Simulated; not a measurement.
# Lu2S3Rb2, a composed functional: a self-consistent calculation at fixed positions

Program: an electronic-structure code (development build), plane waves with its own PAW datasets. The cell is a crystal's, with a point defect. It was generated, and needn't be a real material.

## Input

Lengths are in Å, energies in eV and positions fractional. Keys for the starting density, mixing and convergence are left out.

```yaml
crystal:
  lattice:
    - [6.077238, 3.546867, -0.06119]
    - [-1.997045, 3.497155, -0.027344]
    - [-0.04663, -2.418586, 7.614006]
  atoms:
    - { symbol: Lu, position: [0.274649, 0.795572, 0.509011] }
    - { symbol: Lu, position: [0.7587, 0.201935, 0.486659] }
    - { symbol: S, position: [0.143212, 0.305198, 0.667803] }
    - { symbol: S, position: [0.614026, 0.893003, 0.630764] }
    - { symbol: S, position: [0.867276, 0.681232, 0.327337] }
    - { symbol: Rb, position: [0.992207, 0.046394, 0.9546] }
    - { symbol: Rb, position: [0.505538, 0.466267, 0.006352] }
kpoints:
  mp_grid: { grid: [3, 5, 3], shift: [0.5, 0.0, 0.0] }
magnetization:
  spin_polarized: false
scf:
  occupations: { method: fermi_dirac }
  lower_state_search: "off"
hamiltonian:
  pseudopotentials: { kind: paw }
  xc: { exchange: rpbe, correlation: pbe }
basis:
  ecutwfc: 420
```

## Result

- Free energy: -38761.8526 eV per cell, -5537.4075 eV per atom (its zero depends on the PAW datasets)
- Energy extrapolated to zero smearing: -38761.8279 eV per cell
- Valence electrons: 86
- k-points at the start of the run: 23
- Spin: not polarised

Electrons near each atom are the smooth valence density's integral over a sphere (radii in Å: Lu 1.40, S 1.32, Rb 1.40). The spheres may overlap, only waves up to 11 Å⁻¹ are summed, and the values aren't ionic charges.

| Atom | Electrons |
|---|---|
| Lu 1 | 22.94 |
| Lu 2 | 23.16 |
| S 3 | 5.50 |
| S 4 | 5.66 |
| S 5 | 5.50 |
| Rb 6 | 7.48 |
| Rb 7 | 7.48 |

Long-wave Fourier components of the smooth valence density, as its integral over the cell times exp(-iG·r), in electrons:

| h k l | d, Å | Re | Im |
|---|---|---|---|
| 0 0 1 | 7.589 | -40.1 | 4.89 |
| 1 0 0 | 6.935 | 0.48 | 4.00 |
| 1 0 -1 | 5.615 | -5.67 | -0.68 |
| 1 0 1 | 4.735 | 7.99 | -2.43 |
| 0 1 -1 | 3.905 | -14.6 | -8.16 |
| 0 1 0 | 3.879 | 11.4 | -0.55 |
| 0 0 2 | 3.794 | 43.3 | -0.35 |
| 1 0 -2 | 3.595 | 2.73 | -5.97 |
| 1 1 -1 | 3.479 | -22.6 | 4.72 |
| 2 0 0 | 3.467 | -26.8 | 4.66 |
| 1 -1 0 | 3.439 | -23.7 | 7.40 |
| 2 0 -1 | 3.378 | 37.2 | -6.91 |
| 1 1 0 | 3.334 | 33.9 | -3.45 |
| 1 -1 1 | 3.332 | 35.6 | -4.31 |

This state isn't known to be the ground state.
